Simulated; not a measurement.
# Sm3In3Mg3, PBE: a self-consistent calculation at fixed positions

Program: an electronic-structure code (development build), plane waves with its own PAW datasets. The cell is a slab in vacuum. It was generated, and needn't be a real material.

## Input

Lengths are in Å, energies in eV and positions fractional. Keys for the starting density, mixing and convergence are left out.

```yaml
crystal:
  lattice:
    - [7.596534, 0.0, 0.0]
    - [-0.026553, -4.676244, 0.0]
    - [0.0, 0.0, 13.647062]
  atoms:
    - { symbol: Sm, position: [0.843901, 0.09733, 0.271082] }
    - { symbol: Sm, position: [0.483818, 0.016449, 0.068714] }
    - { symbol: Sm, position: [0.324645, 0.035544, 0.316137] }
    - { symbol: In, position: [0.070068, 0.943692, 0.03305] }
    - { symbol: Mg, position: [0.65873, 0.414573, 0.435946] }
    - { symbol: Mg, position: [0.818135, 0.538742, 0.060708] }
    - { symbol: Mg, position: [0.181113, 0.478509, 0.1508] }
    - { symbol: In, position: [0.616668, 0.514705, 0.21505] }
    - { symbol: In, position: [0.017739, 0.520811, 0.390641] }
kpoints:
  mp_grid: { grid: [3, 4, 1], shift: [0.0, 0.5, 0.0] }
magnetization:
  spin_polarized: false
scf:
  occupations: { method: fermi_dirac }
  lower_state_search: "off"
hamiltonian:
  pseudopotentials: { kind: paw }
  xc: pbe
basis:
  ecutwfc: 420
```

## Result

- Free energy: -47282.5707 eV per cell, -5253.6190 eV per atom (its zero depends on the PAW datasets)
- Energy extrapolated to zero smearing: -47281.2524 eV per cell
- Valence electrons: 117
- k-points at the start of the run: 6
- Spin: not polarised

Electrons near each atom are the smooth valence density's integral over a sphere (radii in Å: Sm 1.40, In 1.40, Mg 1.40). The spheres may overlap, only waves up to 11 Å⁻¹ are summed, and the values aren't ionic charges.

| Atom | Electrons |
|---|---|
| Sm 1 | 13.80 |
| Sm 2 | 13.68 |
| Sm 3 | 13.63 |
| In 4 | 11.47 |
| Mg 5 | 8.83 |
| Mg 6 | 8.98 |
| Mg 7 | 8.92 |
| In 8 | 11.71 |
| In 9 | 11.48 |

Long-wave Fourier components of the smooth valence density, as the integral over the cell of the density times exp(-iG·r), in electrons:

| h k l | d, Å | Re | Im |
|---|---|---|---|
| 0 0 1 | 13.647 | 16.8 | -74.1 |
| 1 0 0 | 7.596 | 3.91 | 7.04 |
| 0 0 2 | 6.824 | -1.54 | -3.46 |
| 1 0 1 | 6.637 | 3.53 | -3.86 |
| 1 0 -1 | 6.637 | -5.79 | -4.46 |
| 1 0 2 | 5.076 | 4.94 | 6.71 |
| 1 0 -2 | 5.076 | 5.73 | -8.79 |
| 0 1 0 | 4.676 | -0.96 | -8.43 |
| 0 0 3 | 4.549 | 18.1 | -21.3 |
| 0 1 1 | 4.424 | 4.37 | 10.3 |
| 0 1 -1 | 4.424 | 22.3 | 6.77 |
| 1 -1 0 | 3.992 | -12.3 | -22.3 |
| 1 1 0 | 3.972 | -3.08 | -12.7 |
| 1 0 3 | 3.903 | 6.31 | -9.91 |

This state isn't known to be the ground state. Spin polarisation was switched off, and a magnetic state may lie much lower.
